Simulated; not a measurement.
# Tl4Pd2Sr2, PBE: a self-consistent calculation at fixed positions

Program: an electronic-structure code (development build), plane waves with its own PAW datasets. The cell is strained, with displaced atoms. It was generated, and needn't be a real material.

## Input

Lengths are in Å, energies in eV and positions fractional. Keys for the starting density, mixing and convergence are left out.

```yaml
crystal:
  lattice:
    - [4.616032, -0.02248, 0.040714]
    - [2.335536, -5.311574, -0.05027]
    - [-0.073785, -0.104556, -8.139678]
  atoms:
    - { symbol: Tl, position: [0.107225, 0.673158, 0.421548] }
    - { symbol: Tl, position: [0.753145, 0.382191, 0.963468] }
    - { symbol: Tl, position: [0.885371, 0.330128, 0.545936] }
    - { symbol: Tl, position: [0.201797, 0.713425, 0.072377] }
    - { symbol: Pd, position: [0.323227, 0.437674, 0.728944] }
    - { symbol: Pd, position: [0.785322, 0.497947, 0.243801] }
    - { symbol: Sr, position: [0.52091, 0.138871, 0.266159] }
    - { symbol: Sr, position: [0.551643, 0.881519, 0.73787] }
kpoints:
  mp_grid: { grid: [4, 4, 3], shift: [0.5, 0.5, 0.0] }
magnetization:
  spin_polarized: false
scf:
  occupations: { method: fermi_dirac }
  lower_state_search: "off"
hamiltonian:
  pseudopotentials: { kind: paw }
  xc: pbe
basis:
  ecutwfc: 420
```

## Result

- Free energy: -66811.0766 eV per cell, -8351.3846 eV per atom (its zero depends on the PAW datasets)
- Energy extrapolated to zero smearing: -66811.0271 eV per cell
- Valence electrons: 108
- k-points at the start of the run: 24
- Spin: not polarised

Electrons near each atom are the smooth valence density's integral over a sphere (radii in Å: Tl 1.40, Pd 1.40, Sr 1.40). The spheres may overlap, only waves up to 11 Å⁻¹ are summed, and the values aren't ionic charges.

| Atom | Electrons |
|---|---|
| Tl 1 | 11.53 |
| Tl 2 | 11.58 |
| Tl 3 | 11.49 |
| Tl 4 | 11.44 |
| Pd 5 | 17.35 |
| Pd 6 | 17.66 |
| Sr 7 | 8.14 |
| Sr 8 | 8.06 |

Long-wave Fourier components of the smooth valence density, as its integral over the cell times exp(-iG·r), in electrons:

| h k l | d, Å | Re | Im |
|---|---|---|---|
| 0 0 1 | 8.137 | -2.75 | -4.84 |
| 0 1 0 | 5.299 | -39.7 | -3.65 |
| 0 1 1 | 4.495 | 7.66 | 5.52 |
| 0 1 -1 | 4.388 | -7.78 | 1.62 |
| 1 1 0 | 4.248 | 6.68 | 0.88 |
| 1 0 0 | 4.215 | 1.61 | 4.76 |
| 0 0 2 | 4.068 | -13.9 | -5.00 |
| 1 0 -1 | 3.785 | -22.3 | 13.4 |
| 1 1 -1 | 3.775 | 19.2 | -3.73 |
| 1 1 1 | 3.756 | -0.52 | -5.01 |
| 1 0 1 | 3.702 | 7.04 | -8.87 |
| 0 1 2 | 3.269 | 4.60 | 5.36 |
| 0 1 -2 | 3.187 | 6.82 | 1.28 |
| 1 0 -2 | 2.968 | 23.7 | -0.76 |

This state isn't known to be the ground state.
